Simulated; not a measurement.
# Zr2Ti2As2, a composed functional: a self-consistent calculation at fixed positions

Program: an electronic-structure code (development build), plane waves with its own PAW datasets. The cell is strained, with displaced atoms. It was generated, and needn't be a real material.

## Input

Lengths are in Å, energies in eV and positions fractional. Keys for the starting density, mixing and convergence are left out.

```yaml
crystal:
  lattice:
    - [-0.001659, 3.697021, 0.005223]
    - [3.69374, -0.001659, 0.023472]
    - [1.800239, 1.837488, -7.246711]
  atoms:
    - { symbol: Zr, position: [0.354402, 0.330167, 0.328891] }
    - { symbol: Zr, position: [0.708967, 0.679674, 0.633128] }
    - { symbol: Ti, position: [0.568959, 0.020504, 0.005212] }
    - { symbol: Ti, position: [0.010658, 0.506458, 0.994633] }
    - { symbol: As, position: [0.114449, 0.095538, 0.74466] }
    - { symbol: As, position: [0.879439, 0.934403, 0.231581] }
kpoints:
  mp_grid: { grid: [5, 5, 3], shift: [0.0, 0.5, 0.0] }
magnetization:
  spin_polarized: false
scf:
  occupations: { method: gaussian, width: 0.0233 }
  lower_state_search: "off"
hamiltonian:
  pseudopotentials: { kind: paw }
  xc: { exchange: { b88: 0.41, slater: 0.59 }, correlation: vwn5 }
basis:
  ecutwfc: 420
```

## Result

- Free energy: -22914.7852 eV per cell, -3819.1309 eV per atom (its zero depends on the PAW datasets)
- Energy extrapolated to zero smearing: -22914.7845 eV per cell
- Valence electrons: 78
- k-points at the start of the run: 38
- Spin: not polarised

Electrons near each atom are the smooth valence density's integral over a sphere (radii in Å: Zr 1.40, Ti 1.40, As 1.40). The spheres may overlap, only waves up to 11 Å⁻¹ are summed, and the values aren't ionic charges.

| Atom | Electrons |
|---|---|
| Zr 1 | 10.26 |
| Zr 2 | 10.15 |
| Ti 3 | 11.62 |
| Ti 4 | 11.52 |
| As 5 | 14.64 |
| As 6 | 14.86 |

Long-wave Fourier components of the smooth valence density, as its integral over the cell times exp(-iG·r), in electrons:

| h k l | d, Å | Re | Im |
|---|---|---|---|
| 0 0 1 | 7.261 | 11.0 | -1.36 |
| 0 0 2 | 3.630 | -10.0 | -4.51 |
| 0 1 0 | 3.590 | 12.9 | -2.41 |
| 1 0 0 | 3.585 | 11.1 | 4.61 |
| 1 0 1 | 3.580 | 9.65 | 5.62 |
| 0 1 1 | 3.569 | 4.79 | -2.11 |
| 0 1 -1 | 2.954 | 2.54 | -0.37 |
| 1 0 -1 | 2.942 | -1.42 | -0.74 |
| 1 0 2 | 2.934 | -1.06 | 1.71 |
| 0 1 2 | 2.918 | -5.58 | -0.15 |
| 1 -1 0 | 2.614 | 14.8 | 2.54 |
| 1 1 1 | 2.612 | 15.6 | 3.08 |
| 1 1 0 | 2.466 | -11.0 | 4.82 |
| 1 -1 1 | 2.465 | -12.4 | 3.16 |

This state isn't known to be the ground state.
